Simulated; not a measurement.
# P3Sn4, B3LYP5: a self-consistent calculation at fixed positions

Program: an electronic-structure code (development build), plane waves with its own PAW datasets. The cell is a known structure type with other elements put in, then strained and with its atoms displaced. It was generated, and needn't be a real material.

## Input

Lengths are in Å, energies in eV and positions fractional. Keys for the starting density, mixing and convergence are left out.

```yaml
crystal:
  lattice:
    - [0.655905, -3.892139, 0.001812]
    - [0.005412, 2.004355, -3.418403]
    - [11.871916, 0.017668, -0.008411]
  atoms:
    - { symbol: P, position: [0.997743, 0.982783, 0.000952] }
    - { symbol: Sn, position: [0.722542, 0.846571, 0.428084] }
    - { symbol: Sn, position: [0.30319, 0.153364, 0.575432] }
    - { symbol: Sn, position: [0.441825, 0.733813, 0.856119] }
    - { symbol: Sn, position: [0.599396, 0.301085, 0.138282] }
    - { symbol: P, position: [0.149464, 0.56963, 0.282037] }
    - { symbol: P, position: [0.868066, 0.431324, 0.717378] }
kpoints:
  mp_grid: { grid: [3, 3, 1], shift: [0, 0, 0] }
magnetization:
  spin_polarized: false
scf:
  occupations: { method: fermi_dirac }
hamiltonian:
  pseudopotentials: { kind: paw }
  xc: b3lyp5
basis:
  ecutwfc: 420
```

## Result

The hybrid ran on the mesh above. Its free energy and density were then corrected to a 5×5×2 mesh, by adding the change that a BLYP run showed between the two meshes.

- Free energy: -26406.4256 eV per cell, -3772.3465 eV per atom (its zero depends on the PAW datasets)
- Valence electrons: 71
- k-points at the start of the run: 5
- Spin: not polarised

Electrons near each atom are the smooth valence density's integral over a sphere (radii in Å: P 1.39, Sn 1.40). The spheres may overlap, only waves up to 11 Å⁻¹ are summed, and the values aren't ionic charges.

| Atom | Electrons |
|---|---|
| P 1 | 4.46 |
| Sn 2 | 12.28 |
| Sn 3 | 12.30 |
| Sn 4 | 12.15 |
| Sn 5 | 12.15 |
| P 6 | 4.39 |
| P 7 | 4.44 |

Long-wave Fourier components of the smooth valence density, as its integral over the cell times exp(-iG·r), in electrons:

| h k l | d, Å | Re | Im |
|---|---|---|---|
| 0 0 1 | 11.652 | -4.23 | 0.52 |
| 0 0 2 | 5.826 | 6.22 | -0.55 |
| 0 0 3 | 3.884 | -14.9 | -0.82 |
| 0 1 0 | 3.417 | 4.67 | 0.67 |
| 1 -1 0 | 3.408 | 4.86 | -0.85 |
| 1 0 1 | 3.404 | 6.66 | -0.47 |
| 0 1 1 | 3.371 | -13.4 | 1.70 |
| 1 -1 1 | 3.359 | -15.8 | 0.08 |
| 1 0 0 | 3.357 | -14.9 | 2.26 |
| 0 1 -1 | 3.195 | -3.31 | -1.25 |
| 1 -1 -1 | 3.190 | -5.00 | 0.61 |
| 1 0 2 | 3.185 | -3.90 | 0.65 |
| 0 1 2 | 3.084 | -15.9 | 1.45 |
| 1 0 -1 | 3.073 | -14.3 | 2.38 |

This state isn't known to be the ground state.
